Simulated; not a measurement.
# O2, PBE: a self-consistent calculation at fixed positions

Program: an electronic-structure code (development build), plane waves with its own PAW datasets. The system is an isolated atom, molecule or cluster in a periodic box.

## Input

Lengths are in Å, energies in eV and positions fractional. Keys for the starting density, mixing and convergence are left out.

```yaml
crystal:
  lattice:
    - [10.36956, 0.0, 0.0]
    - [0.0, 8.634476, 0.0]
    - [0.0, 0.0, 6.841886]
  atoms:
    - { symbol: O, position: [0.052594, 0.393815, 0.976092] }
    - { symbol: O, position: [0.901083, 0.41517, 0.106289] }
kpoints:
  mp_grid: { grid: [1, 1, 1], shift: [0.0, 0.0, 0.0] }
magnetization:
  spin_polarized: false
scf:
  occupations: { method: fermi_dirac }
  lower_state_search: "off"
hamiltonian:
  pseudopotentials: { kind: paw }
  xc: pbe
basis:
  ecutwfc: 420
```

## Result

- Free energy: -1125.0663 eV per cell, -562.5331 eV per atom (its zero depends on the PAW datasets)
- Energy extrapolated to zero smearing: -1124.9277 eV per cell
- Valence electrons: 12
- k-points at the start of the run: 1
- Spin: not polarised

Electrons near each atom are the smooth valence density's integral over a sphere (radii in Å: O 0.95). The spheres may overlap, only waves up to 11 Å⁻¹ are summed, and the values aren't ionic charges.

| Atom | Electrons |
|---|---|
| O 1 | 5.05 |
| O 2 | 5.05 |

Long-wave Fourier components of the smooth valence density, as its integral over the cell times exp(-iG·r), in electrons:

| h k l | d, Å | Re | Im |
|---|---|---|---|
| 1 0 0 | 10.370 | 10.2 | 1.50 |
| 0 1 0 | 8.634 | -9.41 | -6.44 |
| 0 0 1 | 6.842 | 9.88 | -2.61 |
| 1 1 0 | 6.635 | -7.47 | -6.90 |
| 1 -1 0 | 6.635 | -8.54 | 4.17 |
| 1 0 1 | 5.711 | 10.7 | -1.21 |
| 1 0 -1 | 5.711 | 6.33 | 2.71 |
| 0 1 1 | 5.362 | -8.91 | -3.16 |
| 0 1 -1 | 5.362 | -6.53 | -7.57 |
| 2 0 0 | 5.185 | 5.92 | 1.77 |
| 1 1 1 | 4.763 | -9.08 | -4.80 |
| 1 1 -1 | 4.763 | -3.80 | -5.98 |
| 1 -1 1 | 4.763 | -7.70 | 6.66 |
| 1 -1 -1 | 4.763 | -5.92 | 1.17 |

This state isn't known to be the ground state.
